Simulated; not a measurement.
# V4As4, PBE: a self-consistent calculation at fixed positions

Program: an electronic-structure code (development build), plane waves with its own PAW datasets. The cell is a known structure type with other elements put in, at an estimated volume. It was generated, and needn't be a real material.

## Input

Lengths are in Å, energies in eV and positions fractional. Keys for the starting density, mixing and convergence are left out.

```yaml
crystal:
  lattice:
    - [6.34046, 0.0, 0.0]
    - [0.0, 5.850302, 0.0]
    - [0.0, 0.0, 3.55237]
  atoms:
    - { symbol: V, position: [0.19, 0.01, 0.25] }
    - { symbol: V, position: [0.81, 0.99, 0.75] }
    - { symbol: V, position: [0.69, 0.49, 0.75] }
    - { symbol: V, position: [0.31, 0.51, 0.25] }
    - { symbol: As, position: [0.58, 0.2, 0.25] }
    - { symbol: As, position: [0.42, 0.8, 0.75] }
    - { symbol: As, position: [0.08, 0.3, 0.75] }
    - { symbol: As, position: [0.92, 0.7, 0.25] }
kpoints:
  mp_grid: { grid: [3, 3, 5], shift: [0.5, 0.0, 0.0] }
magnetization:
  spin_polarized: false
scf:
  occupations: { method: fermi_dirac }
  lower_state_search: "off"
hamiltonian:
  pseudopotentials: { kind: paw }
  xc: pbe
basis:
  ecutwfc: 420
```

## Result

- Free energy: -31077.9266 eV per cell, -3884.7408 eV per atom (its zero depends on the PAW datasets)
- Energy extrapolated to zero smearing: -31077.8148 eV per cell
- Valence electrons: 112
- k-points at the start of the run: 12
- Spin: not polarised

Electrons near each atom are the smooth valence density's integral over a sphere (radii in Å: V 1.40, As 1.40). The spheres may overlap, only waves up to 11 Å⁻¹ are summed, and the values aren't ionic charges.

| Atom | Electrons |
|---|---|
| V 1 | 12.23 |
| V 2 | 12.23 |
| V 3 | 12.23 |
| V 4 | 12.23 |
| As 5 | 14.29 |
| As 6 | 14.29 |
| As 7 | 14.29 |
| As 8 | 14.29 |

Long-wave Fourier components of the smooth valence density, as its integral over the cell times exp(-iG·r), in electrons:

| h k l | d, Å | Re | Im |
|---|---|---|---|
| 1 1 0 | 4.300 | 2.01 | 0.00 |
| 1 -1 0 | 4.300 | 2.01 | 0.00 |
| 2 0 0 | 3.170 | -2.84 | 0.00 |
| 1 0 1 | 3.099 | -11.9 | 0.00 |
| 1 0 -1 | 3.099 | 11.9 | 0.00 |
| 0 2 0 | 2.925 | 0.19 | 0.00 |
| 2 1 0 | 2.787 | -32.0 | 0.00 |
| 2 -1 0 | 2.787 | 32.0 | 0.00 |
| 1 1 1 | 2.739 | 30.7 | 0.00 |
| 1 1 -1 | 2.739 | -30.7 | 0.00 |
| 1 -1 1 | 2.739 | -30.7 | 0.00 |
| 1 -1 -1 | 2.739 | 30.7 | 0.00 |
| 1 2 0 | 2.656 | 6.96 | 0.00 |
| 1 -2 0 | 2.656 | -6.96 | 0.00 |

This state isn't known to be the ground state.
